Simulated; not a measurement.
# N2Mn4O8, PBE: a self-consistent calculation at fixed positions

Program: an electronic-structure code (development build), plane waves with its own PAW datasets. The cell is a known structure type with other elements put in, at an estimated volume. It was generated, and needn't be a real material.

## Input

Lengths are in Å, energies in eV and positions fractional. Keys for the starting density, mixing and convergence are left out.

```yaml
crystal:
  lattice:
    - [0.0, 4.213903, 4.213903]
    - [4.213903, 0.0, 4.213903]
    - [4.213903, 4.213903, 0.0]
  atoms:
    - { symbol: "N", position: [0.125, 0.125, 0.125] }
    - { symbol: "N", position: [0.875, 0.875, 0.875] }
    - { symbol: Mn, position: [0.5, 0.5, 0.5] }
    - { symbol: Mn, position: [0.0, 0.5, 0.5] }
    - { symbol: Mn, position: [0.5, 0.5, 0.0] }
    - { symbol: Mn, position: [0.5, 0.0, 0.5] }
    - { symbol: O, position: [0.2611, 0.2611, 0.2611] }
    - { symbol: O, position: [0.2833, 0.7389, 0.7389] }
    - { symbol: O, position: [0.2611, 0.2611, 0.7167] }
    - { symbol: O, position: [0.7389, 0.2833, 0.7389] }
    - { symbol: O, position: [0.7167, 0.2611, 0.2611] }
    - { symbol: O, position: [0.7389, 0.7389, 0.7389] }
    - { symbol: O, position: [0.2611, 0.7167, 0.2611] }
    - { symbol: O, position: [0.7389, 0.7389, 0.2833] }
kpoints:
  mp_grid: { grid: [4, 4, 4], shift: [0.0, 0.0, 0.0] }
magnetization:
  spin_polarized: false
scf:
  occupations: { method: methfessel_paxton, width: 0.1795 }
  lower_state_search: "off"
hamiltonian:
  pseudopotentials: { kind: paw }
  xc: pbe
basis:
  ecutwfc: 420
```

## Result

- Free energy: -20885.0264 eV per cell, -1491.7876 eV per atom (its zero depends on the PAW datasets)
- Energy extrapolated to zero smearing: -20884.9976 eV per cell
- Valence electrons: 118
- k-points at the start of the run: 8
- Spin: not polarised

Electrons near each atom are the smooth valence density's integral over a sphere (radii in Å: N 1.02, Mn 1.40, O 0.95). The spheres may overlap, only waves up to 11 Å⁻¹ are summed, and the values aren't ionic charges.

| Atom | Electrons |
|---|---|
| N 1 | 4.12 |
| N 2 | 4.12 |
| Mn 3 | 15.01 |
| Mn 4 | 15.01 |
| Mn 5 | 15.01 |
| Mn 6 | 15.01 |
| O 7 | 5.55 |
| O 8 | 5.55 |
| O 9 | 5.55 |
| O 10 | 5.55 |
| O 11 | 5.55 |
| O 12 | 5.55 |
| O 13 | 5.55 |
| O 14 | 5.55 |

Long-wave Fourier components of the smooth valence density, as its integral over the cell times exp(-iG·r), in electrons:

| h k l | d, Å | Re | Im |
|---|---|---|---|
| 0 0 1 | 4.866 | -23.9 | 0.00 |
| 0 1 0 | 4.866 | -23.9 | 0.00 |
| 1 0 0 | 4.866 | -23.9 | 0.00 |
| 1 1 1 | 4.866 | 23.9 | 0.00 |
| 1 2 1 | 2.980 | -6.83 | 0.00 |
| 2 1 1 | 2.980 | -6.83 | 0.00 |
| 0 1 -1 | 2.980 | 6.83 | 0.00 |
| 1 0 -1 | 2.980 | 6.83 | 0.00 |
| 1 1 2 | 2.980 | -6.83 | 0.00 |
| 1 -1 0 | 2.980 | 6.83 | 0.00 |
| 0 1 2 | 2.541 | -21.0 | 0.00 |
| 0 2 1 | 2.541 | -21.0 | 0.00 |
| 1 0 2 | 2.541 | -21.0 | 0.00 |
| 1 1 -1 | 2.541 | 21.0 | 0.00 |

This state isn't known to be the ground state.
